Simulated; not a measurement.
# Lu2Ge2Al, PBE: a self-consistent calculation at fixed positions

Program: an electronic-structure code (development build), plane waves with its own PAW datasets. The cell is a known structure type with other elements put in, at an estimated volume. It was generated, and needn't be a real material.

## Input

Lengths are in Å, energies in eV and positions fractional. Keys for the starting density, mixing and convergence are left out.

```yaml
crystal:
  lattice:
    - [0.0, 0.0, 4.015641]
    - [4.223399, -2.84136, 2.007821]
    - [4.223399, 2.84136, -2.007821]
  atoms:
    - { symbol: Lu, position: [0.5, 0.71113, 0.71113] }
    - { symbol: Lu, position: [0.5, 0.28887, 0.28887] }
    - { symbol: Ge, position: [0.7893, 0.7107, 0.2893] }
    - { symbol: Ge, position: [0.2107, 0.2893, 0.7107] }
    - { symbol: Al, position: [0.0, 0.0, 0.0] }
kpoints:
  mp_grid: { grid: [6, 4, 4], shift: [0.0, 0.0, 0.0] }
magnetization:
  spin_polarized: false
scf:
  occupations: { method: cold, width: 0.0118 }
  lower_state_search: "off"
hamiltonian:
  pseudopotentials: { kind: paw }
  xc: pbe
basis:
  ecutwfc: 420
```

## Result

- Free energy: -38595.5045 eV per cell, -7719.1009 eV per atom (its zero depends on the PAW datasets)
- Energy extrapolated to zero smearing: -38595.5045 eV per cell
- Valence electrons: 81
- k-points at the start of the run: 34
- Spin: not polarised

Electrons near each atom are the smooth valence density's integral over a sphere (radii in Å: Lu 1.40, Ge 1.40, Al 1.40). The spheres may overlap, only waves up to 11 Å⁻¹ are summed, and the values aren't ionic charges.

| Atom | Electrons |
|---|---|
| Lu 1 | 22.92 |
| Lu 2 | 22.92 |
| Ge 3 | 13.27 |
| Ge 4 | 13.27 |
| Al 5 | 2.24 |

Long-wave Fourier components of the smooth valence density, as its integral over the cell times exp(-iG·r), in electrons:

| h k l | d, Å | Re | Im |
|---|---|---|---|
| 0 0 1 | 4.715 | -14.4 | 0.00 |
| 0 1 0 | 4.715 | -14.4 | 0.00 |
| 0 1 1 | 4.223 | -11.6 | 0.00 |
| 1 0 -1 | 3.627 | -11.3 | 0.00 |
| 1 1 0 | 3.627 | -11.3 | 0.00 |
| 1 1 -1 | 3.280 | -30.4 | 0.00 |
| 1 0 0 | 3.280 | -30.4 | 0.00 |
| 0 1 -1 | 2.841 | 17.0 | 0.00 |
| 1 0 -2 | 2.590 | 32.0 | 0.00 |
| 1 2 0 | 2.590 | 32.0 | 0.00 |
| 1 1 1 | 2.590 | 32.0 | 0.00 |
| 1 -1 -1 | 2.590 | 32.0 | 0.00 |
| 0 1 2 | 2.523 | 16.3 | 0.00 |
| 0 2 1 | 2.523 | 16.3 | 0.00 |

This state isn't known to be the ground state.
